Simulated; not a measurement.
# Ga12Fe3, a composed functional: a self-consistent calculation at fixed positions

Program: an electronic-structure code (development build), plane waves with its own PAW datasets. The cell is a crystal's, with a point defect. It was generated, and needn't be a real material.

## Input

Lengths are in Å, energies in eV and positions fractional. Keys for the starting density, mixing and convergence are left out.

```yaml
crystal:
  lattice:
    - [6.43421, -0.020656, -0.116129]
    - [-0.020656, 6.26305, -0.005497]
    - [-0.122066, -0.005778, 6.689451]
  atoms:
    - { symbol: Ga, position: [0.999833, 0.503492, 0.008448] }
    - { symbol: Ga, position: [0.010018, 0.504349, 0.493905] }
    - { symbol: Ga, position: [0.489445, 0.005488, 0.512236] }
    - { symbol: Ga, position: [0.503845, 0.002066, 0.001991] }
    - { symbol: Fe, position: [0.343351, 0.342292, 0.984929] }
    - { symbol: Fe, position: [0.649158, 0.658187, 0.005676] }
    - { symbol: Fe, position: [0.845819, 0.152779, 0.495343] }
    - { symbol: Ga, position: [0.157489, 0.145884, 0.255574] }
    - { symbol: Ga, position: [0.335615, 0.651113, 0.755607] }
    - { symbol: Ga, position: [0.839847, 0.83653, 0.264304] }
    - { symbol: Ga, position: [0.65451, 0.349754, 0.751958] }
    - { symbol: Ga, position: [0.655066, 0.335362, 0.261349] }
    - { symbol: Ga, position: [0.845967, 0.857857, 0.740023] }
    - { symbol: Ga, position: [0.341381, 0.656937, 0.242761] }
    - { symbol: Ga, position: [0.150219, 0.146515, 0.753076] }
kpoints:
  mp_grid: { grid: [3, 3, 3], shift: [0.0, 0.0, 0.0] }
magnetization:
  spin_polarized: false
scf:
  occupations: { method: tetrahedron }
  lower_state_search: "off"
hamiltonian:
  pseudopotentials: { kind: paw }
  xc: { exchange: rpw86, correlation: lyp }
basis:
  ecutwfc: 420
```

## Result

- Free energy: -59281.9112 eV per cell, -3952.1274 eV per atom (its zero depends on the PAW datasets)
- Valence electrons: 204
- k-points at the start of the run: 14
- Spin: not polarised

Electrons near each atom are the smooth valence density's integral over a sphere (radii in Å: Ga 1.40, Fe 1.40). The spheres may overlap, only waves up to 11 Å⁻¹ are summed, and the values aren't ionic charges.

| Atom | Electrons |
|---|---|
| Ga 1 | 12.02 |
| Ga 2 | 11.94 |
| Ga 3 | 11.93 |
| Ga 4 | 12.12 |
| Fe 5 | 16.04 |
| Fe 6 | 16.01 |
| Fe 7 | 16.08 |
| Ga 8 | 11.93 |
| Ga 9 | 11.97 |
| Ga 10 | 12.03 |
| Ga 11 | 12.02 |
| Ga 12 | 12.08 |
| Ga 13 | 12.00 |
| Ga 14 | 11.91 |
| Ga 15 | 12.07 |

Long-wave Fourier components of the smooth valence density, as its integral over the cell times exp(-iG·r), in electrons:

| h k l | d, Å | Re | Im |
|---|---|---|---|
| 0 0 1 | 6.686 | 13.1 | 0.18 |
| 1 0 0 | 6.431 | -7.88 | 10.3 |
| 0 1 0 | 6.263 | -6.15 | -11.7 |
| 1 0 -1 | 4.721 | -27.0 | -11.3 |
| 0 1 -1 | 4.575 | -25.9 | 10.6 |
| 0 1 1 | 4.566 | -22.4 | 12.6 |
| 1 0 1 | 4.553 | -22.7 | -13.8 |
| 1 -1 0 | 4.502 | 5.70 | 12.1 |
| 1 1 0 | 4.472 | -11.1 | 2.00 |
| 1 -1 -1 | 3.776 | 29.2 | -11.7 |
| 1 1 -1 | 3.764 | -20.0 | -3.25 |
| 1 -1 1 | 3.693 | 27.7 | -7.46 |
| 1 1 1 | 3.672 | -23.5 | -0.08 |
| 0 0 2 | 3.343 | -1.80 | 3.14 |

This state isn't known to be the ground state.
